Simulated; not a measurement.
# Ag4O4Rb4, a composed functional: a self-consistent calculation at fixed positions

Program: an electronic-structure code (development build), plane waves with its own PAW datasets. The cell is strained, with displaced atoms. It was generated, and needn't be a real material.

## Input

Lengths are in Å, energies in eV and positions fractional. Keys for the starting density, mixing and convergence are left out.

```yaml
crystal:
  lattice:
    - [-0.010421, 0.0076, 5.67479]
    - [5.025938, -5.02585, 2.821464]
    - [5.051433, 5.040925, -2.839889]
  atoms:
    - { symbol: Ag, position: [0.168742, 0.987841, 0.292367] }
    - { symbol: Ag, position: [0.15534, 0.714984, 0.994464] }
    - { symbol: Ag, position: [0.856959, 0.006977, 0.713221] }
    - { symbol: Ag, position: [0.848718, 0.279017, 0.004957] }
    - { symbol: O, position: [0.988647, 0.278381, 0.282876] }
    - { symbol: O, position: [0.286449, 0.699112, 0.289884] }
    - { symbol: O, position: [0.986591, 0.716326, 0.739707] }
    - { symbol: O, position: [0.71476, 0.296293, 0.707119] }
    - { symbol: Rb, position: [0.192379, 0.319885, 0.707578] }
    - { symbol: Rb, position: [0.505916, 0.321069, 0.306842] }
    - { symbol: Rb, position: [0.824279, 0.68239, 0.32182] }
    - { symbol: Rb, position: [0.48934, 0.678605, 0.686411] }
kpoints:
  mp_grid: { grid: [4, 3, 3], shift: [0.5, 0.0, 0.5] }
magnetization:
  spin_polarized: false
scf:
  occupations: { method: cold, width: 0.2492 }
  lower_state_search: "off"
hamiltonian:
  pseudopotentials: { kind: paw }
  xc: { exchange: r2scan, correlation: pbe }
basis:
  ecutwfc: 500
```

## Result

- Free energy: -45797.9833 eV per cell, -3816.4986 eV per atom (its zero depends on the PAW datasets)
- Energy extrapolated to zero smearing: -45797.9833 eV per cell
- Valence electrons: 136
- k-points at the start of the run: 18
- Spin: not polarised

Electrons near each atom are the smooth valence density's integral over a sphere (radii in Å: Ag 1.40, O 0.95, Rb 1.40). The spheres may overlap, only waves up to 11 Å⁻¹ are summed, and the values aren't ionic charges.

| Atom | Electrons |
|---|---|
| Ag 1 | 18.19 |
| Ag 2 | 18.50 |
| Ag 3 | 18.19 |
| Ag 4 | 18.24 |
| O 5 | 5.66 |
| O 6 | 5.64 |
| O 7 | 5.74 |
| O 8 | 5.63 |
| Rb 9 | 7.50 |
| Rb 10 | 7.51 |
| Rb 11 | 7.50 |
| Rb 12 | 7.51 |

Long-wave Fourier components of the smooth valence density, as the integral over the cell of the density times exp(-iG·r), in electrons:

| h k l | d, Å | Re | Im |
|---|---|---|---|
| 0 0 1 | 7.135 | 10.8 | 0.64 |
| 0 1 0 | 7.114 | 9.15 | 0.37 |
| 0 1 1 | 5.039 | -8.91 | -0.78 |
| 0 1 -1 | 5.037 | -9.77 | -0.53 |
| 1 0 -1 | 4.952 | 40.2 | -2.52 |
| 1 0 0 | 4.950 | 37.3 | -1.28 |
| 1 1 -1 | 4.939 | 42.3 | 1.21 |
| 1 1 0 | 4.937 | 44.1 | -0.38 |
| 0 0 2 | 3.568 | -29.9 | 3.29 |
| 0 2 0 | 3.557 | -28.4 | -0.52 |
| 1 0 -2 | 3.535 | -12.0 | -0.93 |
| 1 -1 -1 | 3.534 | -6.32 | -1.71 |
| 1 -1 0 | 3.533 | -11.5 | -0.76 |
| 1 0 1 | 3.533 | -8.46 | 1.46 |

This state isn't known to be the ground state.
